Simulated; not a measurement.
# S4GeP, a composed functional: a self-consistent calculation at fixed positions

Program: an electronic-structure code (development build), plane waves with its own PAW datasets. The cell is a known structure type with other elements put in, at an estimated volume, with no exact symmetry. It was generated, and needn't be a real material.

## Input

Lengths are in Å, energies in eV and positions fractional. Keys for the starting density, mixing and convergence are left out.

```yaml
crystal:
  lattice:
    - [0.09992468, 5.5996531, -0.01212596]
    - [5.37353098, 0.09992468, 0.00062294]
    - [2.7362261, 2.85955623, -4.54926361]
  atoms:
    - { symbol: S, position: [0.365032, 0.431633, 0.740185] }
    - { symbol: S, position: [0.570485, 0.106601, 0.261412] }
    - { symbol: S, position: [0.894416, 0.824266, 0.739365] }
    - { symbol: S, position: [0.179555, 0.642191, 0.248449] }
    - { symbol: Ge, position: [0.985325, 0.996518, 0.00598] }
    - { symbol: P, position: [0.252385, 0.754023, 0.490324] }
kpoints:
  mp_grid: { grid: [4, 4, 4], shift: [0.5, 0.5, 0.0] }
magnetization:
  spin_polarized: false
scf:
  occupations: { method: fermi_dirac }
  lower_state_search: "off"
hamiltonian:
  pseudopotentials: { kind: paw }
  xc: { exchange: { rpbe: 0.77, rpw86: 0.23 }, correlation: pbe }
basis:
  ecutwfc: 420
```

## Result

- Free energy: -8700.3655 eV per cell, -1450.0609 eV per atom (its zero depends on the PAW datasets)
- Energy extrapolated to zero smearing: -8700.3169 eV per cell
- Valence electrons: 43
- k-points at the start of the run: 32
- Spin: not polarised

Electrons near each atom are the smooth valence density's integral over a sphere (radii in Å: S 1.32, Ge 1.40, P 1.39). The spheres may overlap, only waves up to 11 Å⁻¹ are summed, and the values aren't ionic charges.

| Atom | Electrons |
|---|---|
| S 1 | 5.45 |
| S 2 | 5.48 |
| S 3 | 5.49 |
| S 4 | 5.48 |
| Ge 5 | 12.88 |
| P 6 | 5.81 |

Long-wave Fourier components of the smooth valence density, as its integral over the cell times exp(-iG·r), in electrons:

| h k l | d, Å | Re | Im |
|---|---|---|---|
| 1 0 1 | 4.775 | 10.2 | 6.20 |
| 1 0 0 | 4.756 | 9.99 | -4.70 |
| 0 1 0 | 4.624 | 10.3 | 5.99 |
| 0 1 1 | 4.623 | 10.1 | -5.75 |
| 0 0 1 | 4.543 | 7.54 | -0.56 |
| 1 1 1 | 3.948 | 7.86 | 0.47 |
| 1 -1 0 | 3.807 | 7.75 | 0.68 |
| 1 1 2 | 2.984 | 11.3 | -9.36 |
| 1 1 0 | 2.976 | 11.4 | 10.7 |
| 1 -1 1 | 2.922 | 11.0 | 9.87 |
| 1 -1 -1 | 2.913 | 10.7 | -8.38 |
| 2 0 1 | 2.798 | 2.36 | 1.48 |
| 0 2 1 | 2.685 | 2.91 | 0.07 |
| 1 0 2 | 2.669 | 9.58 | 0.07 |

This state isn't known to be the ground state.
